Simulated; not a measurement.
# Sr2F12Cr2, PBE +U: a self-consistent calculation at fixed positions

Program: an electronic-structure code (development build), plane waves with its own PAW datasets. The cell matches entry 1525279 of the Crystallography Open Database, at 1.008 times its volume per atom.

## Input

Lengths are in Å, energies in eV and positions fractional. Keys for the starting density, mixing and convergence are left out.

```yaml
crystal:
  lattice:
    - [7.12682285, 4.11467002, 4.58681076]
    - [-3.56341142, 2.05733501, 2.29340538]
    - [0.0, -4.11467002, 2.29340538]
  atoms:
    - { symbol: Sr, position: [0.25, 0.5, 0.5], spin: 0.0 }
    - { symbol: Sr, position: [0.75, 0.5, 0.5], spin: 0.0 }
    - { symbol: F, position: [0.1315, 0.888, 0.263], spin: 0.0 }
    - { symbol: F, position: [0.6315, 0.888, 0.263], spin: 0.0 }
    - { symbol: F, position: [0.1315, 0.263, 0.888], spin: 0.0 }
    - { symbol: F, position: [0.6315, 0.263, 0.888], spin: 0.0 }
    - { symbol: F, position: [0.444, 0.263, 0.263], spin: 0.0 }
    - { symbol: F, position: [0.944, 0.263, 0.263], spin: 0.0 }
    - { symbol: F, position: [0.3685, 0.112, 0.737], spin: 0.0 }
    - { symbol: F, position: [0.8685, 0.112, 0.737], spin: 0.0 }
    - { symbol: F, position: [0.056, 0.737, 0.737], spin: 0.0 }
    - { symbol: F, position: [0.556, 0.737, 0.737], spin: 0.0 }
    - { symbol: F, position: [0.3685, 0.737, 0.112], spin: 0.0 }
    - { symbol: F, position: [0.8685, 0.737, 0.112], spin: 0.0 }
    - { symbol: Cr, position: [0.0, 0.0, 0.0], spin: 3.0 }
    - { symbol: Cr, position: [0.5, 0.0, 0.0], spin: 3.0 }
kpoints:
  mp_grid: { grid: [2, 4, 4], shift: [0.5, 0.5, 0.5] }
magnetization:
  spin_polarized: true
scf:
  occupations: { method: cold, width: 0.0115 }
hamiltonian:
  pseudopotentials: { kind: paw }
  xc: pbe
  hubbard:
    projectors: all-electron-ortho-atomic
    sites: [{ species: Cr, l: d, u_eff: 2.26 }]
basis:
  ecutwfc: 420
```

## Result

- Free energy: -23554.9404 eV per cell, -1472.1838 eV per atom (its zero depends on the PAW datasets)
- Energy extrapolated to zero smearing: -23554.9404 eV per cell
- Valence electrons: 132
- k-points at the start of the run: 10
- Spin: collinear
- Total spin moment of the cell: about 4.0 μB

Electrons near each atom are the smooth valence density's integral over a sphere (radii in Å: Sr 1.40, F 0.96, Cr 1.40). The spheres may overlap, only waves up to 11 Å⁻¹ are summed, and the values aren't ionic charges. The spin moments are the program's own, from other spheres that don't overlap.

| Atom | Electrons | Spin moment, μB |
|---|---|---|
| Sr 1 | 7.93 | 0.00 |
| Sr 2 | 7.93 | 0.00 |
| F 3 | 6.74 | 0.00 |
| F 4 | 6.74 | 0.00 |
| F 5 | 6.74 | 0.00 |
| F 6 | 6.74 | 0.00 |
| F 7 | 6.74 | 0.02 |
| F 8 | 6.74 | 0.02 |
| F 9 | 6.74 | 0.00 |
| F 10 | 6.74 | 0.00 |
| F 11 | 6.74 | 0.02 |
| F 12 | 6.74 | 0.02 |
| F 13 | 6.74 | 0.00 |
| F 14 | 6.74 | 0.00 |
| Cr 15 | 15.48 | 1.59 |
| Cr 16 | 15.48 | 1.59 |

Long-wave Fourier components of the smooth valence density, as its integral over the cell times exp(-iG·r), in electrons:

| h k l | d, Å | Re | Im |
|---|---|---|---|
| 2 0 0 | 4.594 | 24.3 | 0.00 |
| 0 0 1 | 4.594 | 24.2 | 0.00 |
| 0 1 0 | 4.594 | 24.2 | 0.00 |
| 2 0 -1 | 3.563 | 21.1 | 0.00 |
| 2 -1 0 | 3.563 | 21.1 | 0.00 |
| 0 1 -1 | 3.563 | 21.1 | 0.00 |
| 0 1 1 | 3.005 | 31.3 | 0.00 |
| 2 0 1 | 3.005 | 31.4 | 0.00 |
| 2 1 0 | 3.005 | 31.4 | 0.00 |
| 2 -1 -1 | 2.816 | 27.4 | 0.00 |
| 2 1 -1 | 2.816 | 27.4 | 0.00 |
| 2 -1 1 | 2.816 | 27.4 | 0.00 |
| 4 0 0 | 2.297 | -11.7 | 0.00 |
| 0 0 2 | 2.297 | -11.8 | 0.00 |

This state isn't known to be the ground state.
